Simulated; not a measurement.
# NiS, a composed functional: a self-consistent calculation at fixed positions

Program: an electronic-structure code (development build), plane waves with its own PAW datasets. The cell is a known structure type with other elements put in, at an estimated volume. It was generated, and needn't be a real material.

## Input

Lengths are in Å, energies in eV and positions fractional. Keys for the starting density, mixing and convergence are left out.

```yaml
crystal:
  lattice:
    - [0.0, 2.53303, 2.53303]
    - [2.53303, 0.0, 2.53303]
    - [2.53303, 2.53303, 0.0]
  atoms:
    - { symbol: Ni, position: [0.0, 0.0, 0.0] }
    - { symbol: S, position: [0.5, 0.5, 0.5] }
kpoints:
  mp_grid: { grid: [4, 4, 4], shift: [0, 0, 0] }
magnetization:
  spin_polarized: false
scf:
  occupations: { method: fermi_dirac, width: 0.0337 }
hamiltonian:
  pseudopotentials: { kind: paw }
  xc: { preset: r2scan0, exx: 0.181 }
basis:
  ecutwfc: 500
```

## Result

The hybrid ran on the mesh above. Its free energy and density were then corrected to a 6×6×6 mesh, by adding the change that an r2SCAN run showed between the two meshes.

- Free energy: -6748.5957 eV per cell, -3374.2978 eV per atom (its zero depends on the PAW datasets)
- Valence electrons: 24
- k-points at the start of the run: 8
- Spin: not polarised

Electrons near each atom are the smooth valence density's integral over a sphere (radii in Å: Ni 1.38, S 1.32). The spheres may overlap, only waves up to 11 Å⁻¹ are summed, and the values aren't ionic charges.

| Atom | Electrons |
|---|---|
| Ni 1 | 17.26 |
| S 2 | 5.28 |

Long-wave Fourier components of the smooth valence density, as the integral over the cell of the density times exp(-iG·r), in electrons:

| h k l | d, Å | Re | Im |
|---|---|---|---|
| 0 0 1 | 2.925 | 11.0 | 0.00 |
| 0 1 0 | 2.925 | 11.0 | 0.00 |
| 1 0 0 | 2.925 | 11.0 | 0.00 |
| 1 1 1 | 2.925 | 11.0 | 0.00 |
| 0 1 1 | 2.533 | 14.2 | 0.00 |
| 1 0 1 | 2.533 | 14.2 | 0.00 |
| 1 1 0 | 2.533 | 14.2 | 0.00 |
| 0 1 -1 | 1.791 | 9.96 | 0.00 |
| 1 0 -1 | 1.791 | 9.96 | 0.00 |
| 1 1 2 | 1.791 | 9.96 | 0.00 |
| 1 -1 0 | 1.791 | 9.96 | 0.00 |
| 1 2 1 | 1.791 | 9.96 | 0.00 |
| 2 1 1 | 1.791 | 9.96 | 0.00 |
| 0 1 2 | 1.528 | 8.11 | 0.00 |

A later search on this cell and these settings reached a state 99 meV per atom lower, so the state above isn't the ground state. Spin polarisation was switched off, and a magnetic state may lie much lower.
